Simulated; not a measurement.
# O3AlSm, r2SCAN: a self-consistent calculation at fixed positions

Program: an electronic-structure code (development build), plane waves with its own PAW datasets. The cell is a known structure type with other elements put in, then strained and with its atoms displaced. It was generated, and needn't be a real material.

## Input

Lengths are in Å, energies in eV and positions fractional. Keys for the starting density, mixing and convergence are left out.

```yaml
crystal:
  lattice:
    - [3.874717, 0.083668, -0.004944]
    - [0.083668, 3.899607, -0.107474]
    - [-0.004944, -0.107474, 3.876106]
  atoms:
    - { symbol: O, position: [0.51664, 0.031392, 0.061992] }
    - { symbol: O, position: [0.050251, 0.505576, 0.9879] }
    - { symbol: O, position: [0.947789, 0.025313, 0.543248] }
    - { symbol: Al, position: [0.017124, 0.979011, 0.003696] }
    - { symbol: Sm, position: [0.482952, 0.503883, 0.501888] }
kpoints:
  mp_grid: { grid: [5, 5, 5], shift: [0.5, 0.5, 0.0] }
magnetization:
  spin_polarized: false
scf:
  occupations: { method: gaussian, width: 0.2754 }
  lower_state_search: standard
hamiltonian:
  pseudopotentials: { kind: paw }
  xc: r2scan
basis:
  ecutwfc: 500
```

## Result

- Free energy: -10507.5891 eV per cell, -2101.5178 eV per atom (its zero depends on the PAW datasets)
- Energy extrapolated to zero smearing: -10507.4472 eV per cell
- Valence electrons: 37
- k-points at the start of the run: 63
- Spin: not polarised

Electrons near each atom are the smooth valence density's integral over a sphere (radii in Å: O 0.95, Al 1.40, Sm 1.40). The spheres may overlap, only waves up to 11 Å⁻¹ are summed, and the values aren't ionic charges.

| Atom | Electrons |
|---|---|
| O 1 | 5.76 |
| O 2 | 5.77 |
| O 3 | 5.76 |
| Al 4 | 3.52 |
| Sm 5 | 13.46 |

Long-wave Fourier components of the smooth valence density, as its integral over the cell times exp(-iG·r), in electrons:

| h k l | d, Å | Re | Im |
|---|---|---|---|
| 0 1 0 | 3.892 | -4.57 | -1.25 |
| 1 0 0 | 3.872 | -4.85 | -0.64 |
| 0 0 1 | 3.872 | -4.61 | -0.07 |
| 0 1 -1 | 2.824 | 3.97 | 0.78 |
| 1 1 0 | 2.806 | 4.36 | 4.27 |
| 1 0 -1 | 2.739 | 4.37 | -4.42 |
| 1 0 1 | 2.737 | 4.16 | 1.52 |
| 1 -1 0 | 2.688 | 3.30 | 3.69 |
| 0 1 1 | 2.672 | 3.32 | -0.95 |
| 1 1 -1 | 2.317 | -16.7 | -0.97 |
| 1 -1 1 | 2.248 | -16.4 | 0.27 |
| 1 1 1 | 2.230 | -15.6 | 3.20 |
| 1 -1 -1 | 2.170 | -14.4 | -3.61 |
| 0 2 0 | 1.946 | 13.1 | -2.52 |

This state isn't known to be the ground state.
